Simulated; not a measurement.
# Sr2H2I2, r2SCAN: a self-consistent calculation at fixed positions

Program: an electronic-structure code (development build), plane waves with its own PAW datasets. The cell is strained, with displaced atoms. It was generated, and needn't be a real material.

## Input

Lengths are in Å, energies in eV and positions fractional. Keys for the starting density, mixing and convergence are left out.

```yaml
crystal:
  lattice:
    - [4.252179, 0.002676, -0.003754]
    - [0.002676, 4.245369, 0.002091]
    - [-0.007258, 0.004042, 8.213228]
  atoms:
    - { symbol: Sr, position: [0.962553, 0.503046, 0.202065] }
    - { symbol: Sr, position: [0.463671, 0.991663, 0.818217] }
    - { symbol: H, position: [0.00516, 0.981847, 0.002123] }
    - { symbol: H, position: [0.52847, 0.514288, 0.00199] }
    - { symbol: I, position: [0.00561, 0.519632, 0.678346] }
    - { symbol: I, position: [0.521432, 0.981793, 0.315706] }
kpoints:
  mp_grid: { grid: [4, 4, 3], shift: [0.0, 0.5, 0.5] }
magnetization:
  spin_polarized: false
scf:
  occupations: { method: fermi_dirac }
  lower_state_search: "off"
hamiltonian:
  pseudopotentials: { kind: paw }
  xc: r2scan
basis:
  ecutwfc: 500
```

## Result

- Free energy: -22205.3233 eV per cell, -3700.8872 eV per atom (its zero depends on the PAW datasets)
- Energy extrapolated to zero smearing: -22205.3233 eV per cell
- Valence electrons: 56
- k-points at the start of the run: 24
- Spin: not polarised

Electrons near each atom are the smooth valence density's integral over a sphere (radii in Å: Sr 1.40, H 0.66, I 1.40). The spheres may overlap, only waves up to 11 Å⁻¹ are summed, and the values aren't ionic charges.

| Atom | Electrons |
|---|---|
| Sr 1 | 8.06 |
| Sr 2 | 8.03 |
| H 3 | 0.64 |
| H 4 | 0.64 |
| I 5 | 15.22 |
| I 6 | 15.26 |

Long-wave Fourier components of the smooth valence density, as its integral over the cell times exp(-iG·r), in electrons:

| h k l | d, Å | Re | Im |
|---|---|---|---|
| 0 0 1 | 8.213 | -4.84 | -0.66 |
| 1 0 0 | 4.252 | 0.12 | 1.47 |
| 0 1 0 | 4.245 | 0.00 | 3.73 |
| 0 0 2 | 4.107 | -23.6 | 0.52 |
| 1 0 -1 | 3.779 | -5.51 | -11.7 |
| 1 0 1 | 3.773 | 3.28 | 10.8 |
| 0 1 1 | 3.773 | 0.84 | -11.8 |
| 0 1 -1 | 3.770 | 1.33 | 10.1 |
| 1 1 0 | 3.006 | -27.5 | -0.60 |
| 1 -1 0 | 3.002 | -27.3 | -0.54 |
| 1 0 -2 | 2.957 | -0.32 | 20.2 |
| 0 1 2 | 2.953 | 0.19 | 19.5 |
| 1 0 2 | 2.951 | -0.12 | -21.8 |
| 0 1 -2 | 2.950 | 0.20 | -22.7 |

This state isn't known to be the ground state.
